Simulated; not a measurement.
# Pb2Zn4Zr2Se8, a composed functional: a self-consistent calculation at fixed positions

Program: an electronic-structure code (development build), plane waves with its own PAW datasets. The cell is a known structure type with other elements put in, then strained and with its atoms displaced. It was generated, and needn't be a real material.

## Input

Lengths are in Å, energies in eV and positions fractional. Keys for the starting density, mixing and convergence are left out.

```yaml
crystal:
  lattice:
    - [-0.004867, 8.08467, 0.003411]
    - [7.595235, -4.046904, -0.033492]
    - [2.208824, -0.003984, -6.404297]
  atoms:
    - { symbol: Pb, position: [0.604159, 0.988893, 0.75825] }
    - { symbol: Pb, position: [0.387703, 0.993461, 0.271185] }
    - { symbol: Zn, position: [0.619367, 0.439646, 0.770909] }
    - { symbol: Zn, position: [0.116619, 0.502509, 0.729703] }
    - { symbol: Zn, position: [0.408313, 0.545722, 0.202238] }
    - { symbol: Zn, position: [0.839544, 0.469215, 0.27517] }
    - { symbol: Zr, position: [0.127774, 0.97554, 0.74983] }
    - { symbol: Zr, position: [0.87022, 0.993974, 0.233976] }
    - { symbol: Se, position: [0.173151, 0.172875, 0.021719] }
    - { symbol: Se, position: [0.038906, 0.771025, 0.510796] }
    - { symbol: Se, position: [0.849089, 0.845012, 0.959066] }
    - { symbol: Se, position: [0.007632, 0.23694, 0.44036] }
    - { symbol: Se, position: [0.435688, 0.223694, 0.560234] }
    - { symbol: Se, position: [0.287707, 0.791974, 0.962616] }
    - { symbol: Se, position: [0.541127, 0.800382, 0.427247] }
    - { symbol: Se, position: [0.790822, 0.239814, 0.039081] }
kpoints:
  mp_grid: { grid: [3, 3, 3], shift: [0.0, 0.5, 0.5] }
magnetization:
  spin_polarized: false
scf:
  occupations: { method: fermi_dirac }
  lower_state_search: "off"
hamiltonian:
  pseudopotentials: { kind: paw }
  xc: { exchange: { b88: 0.49, rpw86: 0.51 }, correlation: lda }
basis:
  ecutwfc: 420
```

## Result

- Free energy: -90376.5566 eV per cell, -5648.5348 eV per atom (its zero depends on the PAW datasets)
- Energy extrapolated to zero smearing: -90376.4415 eV per cell
- Valence electrons: 228
- k-points at the start of the run: 14
- Spin: not polarised

Electrons near each atom are the smooth valence density's integral over a sphere (radii in Å: Pb 1.40, Zn 1.40, Zr 1.40, Se 1.40). The spheres may overlap, only waves up to 11 Å⁻¹ are summed, and the values aren't ionic charges.

| Atom | Electrons |
|---|---|
| Pb 1 | 12.11 |
| Pb 2 | 12.11 |
| Zn 3 | 10.92 |
| Zn 4 | 10.88 |
| Zn 5 | 10.85 |
| Zn 6 | 10.90 |
| Zr 7 | 10.44 |
| Zr 8 | 10.39 |
| Se 9 | 15.26 |
| Se 10 | 15.18 |
| Se 11 | 15.48 |
| Se 12 | 15.03 |
| Se 13 | 15.22 |
| Se 14 | 15.30 |
| Se 15 | 15.28 |
| Se 16 | 15.13 |

Long-wave Fourier components of the smooth valence density, as its integral over the cell times exp(-iG·r), in electrons:

| h k l | d, Å | Re | Im |
|---|---|---|---|
| 0 1 0 | 7.168 | 32.2 | -1.69 |
| 1 -1 0 | 7.045 | -5.75 | 1.26 |
| 1 0 0 | 7.039 | 9.07 | -4.43 |
| 0 0 1 | 6.395 | 3.71 | -3.26 |
| 0 1 1 | 5.820 | 5.21 | -0.67 |
| 1 -1 -1 | 5.173 | -16.2 | 9.01 |
| 1 0 1 | 5.166 | 15.9 | 4.45 |
| 1 0 -1 | 4.394 | -0.08 | 5.50 |
| 1 -1 1 | 4.392 | 24.0 | 6.29 |
| 0 1 -1 | 4.141 | 10.4 | -0.83 |
| 1 -2 0 | 4.115 | 9.22 | 8.84 |
| 1 1 0 | 4.112 | 7.51 | -11.3 |
| 2 -1 0 | 4.042 | 1.82 | -1.08 |
| 1 -2 -1 | 4.020 | 9.09 | -11.7 |

This state isn't known to be the ground state.
